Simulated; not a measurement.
# Sm2Fe2As2O2, a composed functional: a self-consistent calculation at fixed positions

Program: an electronic-structure code (development build), plane waves with its own PAW datasets. The cell is a known structure type with other elements put in, at an estimated volume. It was generated, and needn't be a real material.

## Input

Lengths are in Å, energies in eV and positions fractional. Keys for the starting density, mixing and convergence are left out.

```yaml
crystal:
  lattice:
    - [3.985312, 0.0, 0.0]
    - [0.0, 3.985312, 0.0]
    - [0.0, 0.0, 8.632557]
  atoms:
    - { symbol: Sm, position: [0.25, 0.25, 0.14154] }
    - { symbol: Sm, position: [0.75, 0.75, 0.85846] }
    - { symbol: Fe, position: [0.75, 0.25, 0.5] }
    - { symbol: Fe, position: [0.25, 0.75, 0.5] }
    - { symbol: As, position: [0.25, 0.25, 0.6512] }
    - { symbol: As, position: [0.75, 0.75, 0.3488] }
    - { symbol: O, position: [0.75, 0.25, 0.0] }
    - { symbol: O, position: [0.25, 0.75, 0.0] }
kpoints:
  mp_grid: { grid: [5, 5, 2], shift: [0.0, 0.0, 0.0] }
magnetization:
  spin_polarized: false
scf:
  occupations: { method: fermi_dirac }
  lower_state_search: "off"
hamiltonian:
  pseudopotentials: { kind: paw }
  xc: { exchange: { rpbe: 0.58, slater: 0.42 }, correlation: pbe }
basis:
  ecutwfc: 420
```

## Result

- Free energy: -35907.8443 eV per cell, -4488.4805 eV per atom (its zero depends on the PAW datasets)
- Energy extrapolated to zero smearing: -35907.0397 eV per cell
- Valence electrons: 106
- k-points at the start of the run: 12
- Spin: not polarised

Electrons near each atom are the smooth valence density's integral over a sphere (radii in Å: Sm 1.40, Fe 1.40, As 1.40, O 0.95). The spheres may overlap, only waves up to 11 Å⁻¹ are summed, and the values aren't ionic charges.

| Atom | Electrons |
|---|---|
| Sm 1 | 13.72 |
| Sm 2 | 13.72 |
| Fe 3 | 15.85 |
| Fe 4 | 15.85 |
| As 5 | 14.31 |
| As 6 | 14.31 |
| O 7 | 5.64 |
| O 8 | 5.64 |

Long-wave Fourier components of the smooth valence density, as its integral over the cell times exp(-iG·r), in electrons:

| h k l | d, Å | Re | Im |
|---|---|---|---|
| 0 0 1 | 8.633 | -17.1 | 0.00 |
| 0 0 2 | 4.316 | 25.0 | 0.00 |
| 0 1 1 | 3.618 | 2.46 | 0.00 |
| 0 1 -1 | 3.618 | -2.46 | 0.00 |
| 1 0 1 | 3.618 | 2.46 | 0.00 |
| 1 0 -1 | 3.618 | -2.46 | 0.00 |
| 0 1 2 | 2.928 | -35.2 | 0.00 |
| 0 1 -2 | 2.928 | 35.2 | 0.00 |
| 1 0 2 | 2.928 | -35.2 | 0.00 |
| 1 0 -2 | 2.928 | 35.2 | 0.00 |
| 0 0 3 | 2.877 | -9.58 | 0.00 |
| 1 1 0 | 2.818 | -4.83 | 0.00 |
| 1 -1 0 | 2.818 | 4.83 | 0.00 |
| 1 1 1 | 2.679 | -11.9 | 0.00 |

This state isn't known to be the ground state.
